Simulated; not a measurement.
# K4O6Bi4, PBE: a self-consistent calculation at fixed positions

Program: an electronic-structure code (development build), plane waves with its own PAW datasets. The cell is a known structure type with other elements put in, at an estimated volume. It was generated, and needn't be a real material.

## Input

Lengths are in Å, energies in eV and positions fractional. Keys for the starting density, mixing and convergence are left out.

```yaml
crystal:
  lattice:
    - [-4.178165, 4.178165, 4.178165]
    - [4.178165, -4.178165, 4.178165]
    - [4.178165, 4.178165, -4.178165]
  atoms:
    - { symbol: K, position: [0.0464, 0.0464, 0.0464] }
    - { symbol: K, position: [0.5, 0.0, 0.4536] }
    - { symbol: K, position: [0.4536, 0.5, 0.0] }
    - { symbol: K, position: [0.0, 0.4536, 0.5] }
    - { symbol: O, position: [0.25, 0.5387, 0.2887] }
    - { symbol: O, position: [0.75, 0.9613, 0.2113] }
    - { symbol: O, position: [0.2887, 0.25, 0.5387] }
    - { symbol: O, position: [0.2113, 0.75, 0.9613] }
    - { symbol: O, position: [0.5387, 0.2887, 0.25] }
    - { symbol: O, position: [0.9613, 0.2113, 0.75] }
    - { symbol: Bi, position: [0.5124, 0.5124, 0.5124] }
    - { symbol: Bi, position: [0.5, 0.0, 0.9876] }
    - { symbol: Bi, position: [0.9876, 0.5, 0.0] }
    - { symbol: Bi, position: [0.0, 0.9876, 0.5] }
kpoints:
  mp_grid: { grid: [3, 3, 3], shift: [0.5, 0.5, 0.5] }
magnetization:
  spin_polarized: false
scf:
  occupations: { method: methfessel_paxton, width: 0.0451 }
  lower_state_search: "off"
hamiltonian:
  pseudopotentials: { kind: paw }
  xc: pbe
basis:
  ecutwfc: 420
```

## Result

- Free energy: -59140.6511 eV per cell, -4224.3322 eV per atom (its zero depends on the PAW datasets)
- Energy extrapolated to zero smearing: -59140.6515 eV per cell
- Valence electrons: 132
- k-points at the start of the run: 4
- Spin: not polarised

Electrons near each atom are the smooth valence density's integral over a sphere (radii in Å: K 1.40, O 0.95, Bi 1.40). The spheres may overlap, only waves up to 11 Å⁻¹ are summed, and the values aren't ionic charges.

| Atom | Electrons |
|---|---|
| K 1 | 7.90 |
| K 2 | 7.90 |
| K 3 | 7.90 |
| K 4 | 7.90 |
| O 5 | 5.64 |
| O 6 | 5.64 |
| O 7 | 5.64 |
| O 8 | 5.64 |
| O 9 | 5.64 |
| O 10 | 5.64 |
| Bi 11 | 12.89 |
| Bi 12 | 12.89 |
| Bi 13 | 12.89 |
| Bi 14 | 12.89 |

Long-wave Fourier components of the smooth valence density, as its integral over the cell times exp(-iG·r), in electrons:

| h k l | d, Å | Re | Im |
|---|---|---|---|
| 0 0 1 | 5.909 | 0.00 | -10.6 |
| 0 1 0 | 5.909 | 0.00 | -10.6 |
| 0 1 -1 | 5.909 | 0.00 | 10.6 |
| 1 0 0 | 5.909 | 0.00 | -10.6 |
| 1 0 -1 | 5.909 | 0.00 | -10.6 |
| 1 -1 0 | 5.909 | 0.00 | 10.6 |
| 1 1 -1 | 4.178 | -26.0 | 0.00 |
| 1 -1 1 | 4.178 | -26.0 | 0.00 |
| 1 -1 -1 | 4.178 | -26.0 | 0.00 |
| 0 1 1 | 3.412 | 3.51 | 7.21 |
| 0 1 -2 | 3.412 | 3.51 | 7.21 |
| 0 2 -1 | 3.412 | -3.51 | 7.21 |
| 1 0 1 | 3.412 | 3.51 | 7.21 |
| 1 0 -2 | 3.412 | -3.51 | -7.21 |

This state isn't known to be the ground state.
